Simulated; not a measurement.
# K2RuF4, r2SCAN: a self-consistent calculation at fixed positions

Program: an electronic-structure code (development build), plane waves with its own PAW datasets. The cell is a known structure type with other elements put in, then strained and with its atoms displaced. It was generated, and needn't be a real material.

## Input

Lengths are in Å, energies in eV and positions fractional. Keys for the starting density, mixing and convergence are left out.

```yaml
crystal:
  lattice:
    - [-0.199905, 4.039276, 0.057375]
    - [4.068692, -0.199905, 0.052525]
    - [1.848741, 1.826125, -6.214786]
  atoms:
    - { symbol: K, position: [0.373975, 0.383092, 0.274875] }
    - { symbol: K, position: [0.646331, 0.658969, 0.702675] }
    - { symbol: Ru, position: [0.957473, 0.959704, 0.000681] }
    - { symbol: F, position: [0.52, 0.012406, 0.998591] }
    - { symbol: F, position: [0.014711, 0.513655, 0.998037] }
    - { symbol: F, position: [0.12456, 0.117008, 0.698291] }
    - { symbol: F, position: [0.857626, 0.8318, 0.306661] }
kpoints:
  mp_grid: { grid: [5, 5, 3], shift: [0.0, 0.5, 0.0] }
magnetization:
  spin_polarized: false
scf:
  occupations: { method: fermi_dirac }
  lower_state_search: "off"
hamiltonian:
  pseudopotentials: { kind: paw }
  xc: r2scan
basis:
  ecutwfc: 500
```

## Result

- Free energy: -12217.2823 eV per cell, -1745.3260 eV per atom (its zero depends on the PAW datasets)
- Energy extrapolated to zero smearing: -12217.2810 eV per cell
- Valence electrons: 62
- k-points at the start of the run: 38
- Spin: not polarised

Electrons near each atom are the smooth valence density's integral over a sphere (radii in Å: K 1.40, Ru 1.40, F 0.96). The spheres may overlap, only waves up to 11 Å⁻¹ are summed, and the values aren't ionic charges.

| Atom | Electrons |
|---|---|
| K 1 | 7.89 |
| K 2 | 7.89 |
| Ru 3 | 16.20 |
| F 4 | 6.87 |
| F 5 | 6.84 |
| F 6 | 6.81 |
| F 7 | 6.80 |

Long-wave Fourier components of the smooth valence density, as its integral over the cell times exp(-iG·r), in electrons:

| h k l | d, Å | Re | Im |
|---|---|---|---|
| 0 0 1 | 6.266 | 19.5 | -0.09 |
| 0 1 0 | 3.889 | 11.0 | 5.26 |
| 1 0 0 | 3.866 | 11.4 | 4.24 |
| 0 1 1 | 3.824 | 10.3 | 4.25 |
| 1 0 1 | 3.796 | 9.79 | 3.39 |
| 0 0 2 | 3.133 | 3.03 | -0.91 |
| 1 -1 0 | 3.008 | 20.0 | -0.03 |
| 0 1 -1 | 2.951 | 7.63 | -1.10 |
| 1 0 -1 | 2.944 | 7.71 | 0.83 |
| 0 1 2 | 2.868 | 7.39 | 0.97 |
| 1 0 2 | 2.854 | 7.15 | 3.01 |
| 1 1 1 | 2.724 | 16.6 | 7.16 |
| 1 -1 -1 | 2.714 | -6.39 | 0.82 |
| 1 -1 1 | 2.710 | -7.67 | 0.45 |

This state isn't known to be the ground state.
